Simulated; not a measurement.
# Ru2Pr2Si2, revPBE: a self-consistent calculation at fixed positions

Program: an electronic-structure code (development build), plane waves with its own PAW datasets. The cell is strained, with displaced atoms. It was generated, and needn't be a real material.

## Input

Lengths are in Å, energies in eV and positions fractional. Keys for the starting density, mixing and convergence are left out.

```yaml
crystal:
  lattice:
    - [4.153534, 0.034664, 0.004551]
    - [0.034664, 4.150467, -0.002722]
    - [0.007468, -0.004468, 7.005104]
  atoms:
    - { symbol: Ru, position: [0.758131, 0.242911, 0.976005], spin: 2, spin_axis: [0.00107, -0.00064, 1.0] }
    - { symbol: Ru, position: [0.219922, 0.719693, 0.985845], spin: -2, spin_axis: [0.00107, -0.00064, 1.0] }
    - { symbol: Pr, position: [0.263815, 0.248996, 0.669208], spin: 2, spin_axis: [0.00107, -0.00064, 1.0] }
    - { symbol: Pr, position: [0.745932, 0.742234, 0.311489], spin: -2, spin_axis: [0.00107, -0.00064, 1.0] }
    - { symbol: Si, position: [0.27877, 0.249401, 0.165998] }
    - { symbol: Si, position: [0.727608, 0.743377, 0.818127] }
kpoints:
  mp_grid: { grid: [4, 4, 3], shift: [0.5, 0.0, 0.5] }
magnetization:
  noncollinear: true
  spin_orbit: false
scf:
  occupations: { method: fermi_dirac }
hamiltonian:
  pseudopotentials: { kind: paw }
  xc: revpbe
basis:
  ecutwfc: 420
```

## Result

- Free energy: -26931.4034 eV per cell, -4488.5672 eV per atom (its zero depends on the PAW datasets)
- Energy extrapolated to zero smearing: -26931.2123 eV per cell
- Valence electrons: 66
- k-points at the start of the run: 24
- Spin: spinor wavefunctions
- Total spin moment of the cell: about (0.0, 0.0, -4.9) μB

Electrons near each atom are the smooth valence density's integral over a sphere (radii in Å: Ru 1.40, Pr 1.40, Si 1.40). The spheres may overlap, only waves up to 11 Å⁻¹ are summed, and the values aren't ionic charges. The spin moments are the program's own, under a smooth weight round each atom that overlaps its neighbours', so an atom can show some of a neighbour's spin and they needn't add up to the total.

| Atom | Electrons | Spin moment (x, y, z), μB |
|---|---|---|
| Ru 1 | 15.52 | 0.00, 0.00, 0.06 |
| Ru 2 | 15.52 | 0.00, 0.00, 0.06 |
| Pr 3 | 10.52 | 0.00, 0.00, -1.96 |
| Pr 4 | 10.49 | 0.00, 0.00, -1.99 |
| Si 5 | 3.77 | 0.00, 0.00, 0.00 |
| Si 6 | 3.98 | 0.00, 0.00, 0.01 |

Long-wave Fourier components of the smooth valence density, as its integral over the cell times exp(-iG·r), in electrons:

| h k l | d, Å | Re | Im |
|---|---|---|---|
| 0 0 1 | 7.005 | 22.4 | 3.06 |
| 1 0 0 | 4.153 | 1.28 | 0.24 |
| 0 1 0 | 4.150 | -2.21 | -0.23 |
| 1 0 1 | 3.576 | 11.7 | 0.67 |
| 0 1 -1 | 3.573 | -11.9 | 0.35 |
| 1 0 -1 | 3.569 | -6.15 | 0.77 |
| 0 1 1 | 3.568 | 8.79 | 0.69 |
| 0 0 2 | 3.502 | 10.7 | 3.97 |
| 1 1 0 | 2.960 | 5.36 | 3.55 |
| 1 -1 0 | 2.911 | -6.07 | 0.20 |
| 1 1 1 | 2.728 | 19.7 | 5.47 |
| 1 1 -1 | 2.726 | 21.0 | 0.93 |
| 1 -1 1 | 2.691 | -20.7 | -1.24 |
| 1 -1 -1 | 2.686 | -20.6 | 3.34 |

This state isn't known to be the ground state. An open f shell has many self-consistent states, and a run often ends in a higher one.
